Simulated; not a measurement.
# Ba2H2I2, PBE: a self-consistent calculation at fixed positions

Program: an electronic-structure code (development build), plane waves with its own PAW datasets. The cell is strained, with displaced atoms. It was generated, and needn't be a real material.

## Input

Lengths are in Å, energies in eV and positions fractional. Keys for the starting density, mixing and convergence are left out.

```yaml
crystal:
  lattice:
    - [4.816133, -0.086658, -0.112073]
    - [-0.086658, 4.869709, 0.025666]
    - [-0.182618, 0.041822, 8.072964]
  atoms:
    - { symbol: Ba, position: [0.000257, 0.498528, 0.191653] }
    - { symbol: Ba, position: [0.52831, 0.997009, 0.806981] }
    - { symbol: H, position: [0.014276, 0.000406, 0.005611] }
    - { symbol: H, position: [0.487572, 0.502261, 0.999698] }
    - { symbol: I, position: [0.0155, 0.486293, 0.674816] }
    - { symbol: I, position: [0.480235, 0.994713, 0.324068] }
kpoints:
  mp_grid: { grid: [4, 4, 3], shift: [0.5, 0.5, 0.0] }
magnetization:
  spin_polarized: false
scf:
  occupations: { method: fermi_dirac, width: 0.0117 }
  lower_state_search: "off"
hamiltonian:
  pseudopotentials: { kind: paw }
  xc: pbe
basis:
  ecutwfc: 420
```

## Result

- Free energy: -26963.7599 eV per cell, -4493.9600 eV per atom (its zero depends on the PAW datasets)
- Energy extrapolated to zero smearing: -26963.7599 eV per cell
- Valence electrons: 56
- k-points at the start of the run: 24
- Spin: not polarised

Electrons near each atom are the smooth valence density's integral over a sphere (radii in Å: Ba 1.40, H 0.66, I 1.40). The spheres may overlap, only waves up to 11 Å⁻¹ are summed, and the values aren't ionic charges.

| Atom | Electrons |
|---|---|
| Ba 1 | 7.31 |
| Ba 2 | 7.30 |
| H 3 | 0.61 |
| H 4 | 0.60 |
| I 5 | 15.14 |
| I 6 | 15.14 |

Long-wave Fourier components of the smooth valence density, as its integral over the cell times exp(-iG·r), in electrons:

| h k l | d, Å | Re | Im |
|---|---|---|---|
| 0 0 1 | 8.066 | -6.20 | -0.07 |
| 0 1 0 | 4.867 | 0.04 | -0.66 |
| 1 0 0 | 4.810 | 0.14 | -2.12 |
| 1 0 -1 | 4.217 | 1.21 | -11.2 |
| 0 1 1 | 4.184 | 1.24 | -12.4 |
| 0 1 -1 | 4.150 | -1.21 | 13.0 |
| 1 0 1 | 4.051 | -1.21 | 14.0 |
| 0 0 2 | 4.033 | -20.6 | -0.23 |
| 1 -1 0 | 3.483 | -29.3 | 1.94 |
| 1 1 0 | 3.362 | -28.5 | -1.03 |
| 1 -1 -1 | 3.245 | 12.0 | -0.35 |
| 1 0 -2 | 3.162 | 0.31 | 22.7 |
| 1 -1 1 | 3.153 | 5.33 | 0.01 |
| 1 1 -1 | 3.132 | 10.7 | 0.94 |

This state isn't known to be the ground state.
